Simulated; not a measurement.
# Lu2, PBEsol: a self-consistent calculation at fixed positions

Program: an electronic-structure code (development build), plane waves with its own PAW datasets. The cell is strained, with displaced atoms. It was generated, and needn't be a real material.

## Input

Lengths are in Å, energies in eV and positions fractional. Keys for the starting density, mixing and convergence are left out.

```yaml
crystal:
  lattice:
    - [1.748742, 3.068642, 0.038709]
    - [-1.767496, 3.07947, 0.043354]
    - [-0.007368, 0.075164, 5.677093]
  atoms:
    - { symbol: Lu, position: [0.347249, 0.36676, 0.236948] }
    - { symbol: Lu, position: [0.666537, 0.661132, 0.760651] }
kpoints:
  mp_grid: { grid: [6, 6, 3], shift: [0.0, 0.5, 0.5] }
magnetization:
  spin_polarized: false
scf:
  occupations: { method: fermi_dirac }
  lower_state_search: "off"
hamiltonian:
  pseudopotentials: { kind: paw }
  xc: pbesol
basis:
  ecutwfc: 420
```

## Result

- Free energy: -29222.8766 eV per cell, -14611.4383 eV per atom (its zero depends on the PAW datasets)
- Energy extrapolated to zero smearing: -29222.8209 eV per cell
- Valence electrons: 50
- k-points at the start of the run: 54
- Spin: not polarised

Electrons near each atom are the smooth valence density's integral over a sphere (radii in Å: Lu 1.40). The spheres may overlap, only waves up to 11 Å⁻¹ are summed, and the values aren't ionic charges.

| Atom | Electrons |
|---|---|
| Lu 1 | 22.83 |
| Lu 2 | 22.83 |

Long-wave Fourier components of the smooth valence density, as its integral over the cell times exp(-iG·r), in electrons:

| h k l | d, Å | Re | Im |
|---|---|---|---|
| 0 0 1 | 5.676 | 3.30 | 0.02 |
| 1 1 0 | 3.073 | -12.0 | 1.59 |
| 0 1 0 | 3.060 | -20.8 | 1.82 |
| 1 0 0 | 3.044 | -18.5 | 0.80 |
| 0 0 2 | 2.838 | -32.7 | -0.49 |
| 1 1 1 | 2.733 | 29.1 | -3.61 |
| 0 1 1 | 2.711 | -27.0 | 2.16 |
| 1 0 1 | 2.695 | -28.2 | 1.01 |
| 0 1 -1 | 2.676 | 23.9 | -2.28 |
| 1 1 -1 | 2.673 | -30.3 | 4.22 |
| 1 0 -1 | 2.670 | 25.5 | -1.30 |
| 1 1 2 | 2.113 | 12.8 | -1.49 |
| 0 1 2 | 2.097 | 12.7 | -0.92 |
| 1 0 2 | 2.087 | 10.8 | -0.30 |

This state isn't known to be the ground state.
